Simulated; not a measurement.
# Co2Sb2S2, ωPBEh: a self-consistent calculation at fixed positions

Program: an electronic-structure code (development build), plane waves with its own PAW datasets. The cell is strained, with displaced atoms. It was generated, and needn't be a real material.

## Input

Lengths are in Å, energies in eV and positions fractional. Keys for the starting density, mixing and convergence are left out.

```yaml
crystal:
  lattice:
    - [4.833872, 0.017144, 0.031585]
    - [0.020588, 5.742545, -0.035056]
    - [0.023385, -0.021613, 3.591636]
  atoms:
    - { symbol: Co, position: [0.276552, 0.991384, 0.009565], spin: 3.0 }
    - { symbol: Co, position: [0.710769, 0.481887, 0.492182], spin: 3.0 }
    - { symbol: Sb, position: [0.040439, 0.360742, 0.971612] }
    - { symbol: Sb, position: [0.949732, 0.889871, 0.528907] }
    - { symbol: S, position: [0.457278, 0.640046, 0.021331] }
    - { symbol: S, position: [0.542085, 0.159966, 0.476628] }
kpoints:
  mp_grid: { grid: [2, 2, 3], shift: [0, 0, 0] }
magnetization:
  spin_polarized: true
scf:
  occupations: { method: fermi_dirac }
hamiltonian:
  pseudopotentials: { kind: paw }
  xc: wpbeh
basis:
  ecutwfc: 420
```

## Result

The hybrid ran on the mesh above. Its free energy and density were then corrected to a 4×3×5 mesh, by adding the change that a PBE run showed between the two meshes.

- Free energy: -25027.9703 eV per cell, -4171.3284 eV per atom (its zero depends on the PAW datasets)
- Valence electrons: 76
- k-points at the start of the run: 8
- Spin: collinear, with every site's spin moment under 0.01 μB

Electrons near each atom are the smooth valence density's integral over a sphere (radii in Å: Co 1.39, Sb 1.40, S 1.32). The spheres may overlap, only waves up to 11 Å⁻¹ are summed, and the values aren't ionic charges.

| Atom | Electrons |
|---|---|
| Co 1 | 17.27 |
| Co 2 | 17.39 |
| Sb 3 | 13.25 |
| Sb 4 | 13.24 |
| S 5 | 5.50 |
| S 6 | 5.66 |

Long-wave Fourier components of the smooth valence density, as its integral over the cell times exp(-iG·r), in electrons:

| h k l | d, Å | Re | Im |
|---|---|---|---|
| 0 1 0 | 5.742 | 1.21 | -2.89 |
| 1 0 0 | 4.833 | 8.21 | 0.43 |
| 1 1 0 | 3.711 | 2.29 | -22.9 |
| 1 -1 0 | 3.685 | 2.82 | -21.0 |
| 0 0 1 | 3.591 | 0.01 | 1.15 |
| 0 1 -1 | 3.062 | 9.77 | -6.11 |
| 0 1 1 | 3.028 | 9.99 | -5.90 |
| 1 0 1 | 2.901 | 0.90 | -26.6 |
| 0 2 0 | 2.871 | 23.0 | 16.4 |
| 1 0 -1 | 2.865 | 1.36 | -34.0 |
| 1 -1 1 | 2.595 | -14.0 | 13.8 |
| 1 1 1 | 2.583 | -14.9 | -15.1 |
| 1 1 -1 | 2.578 | -11.9 | -13.8 |
| 1 -1 -1 | 2.549 | -10.1 | 11.7 |

This state isn't known to be the ground state. A hybrid can settle in a wrong state on a partly filled d or f shell, so these values are doubtful.
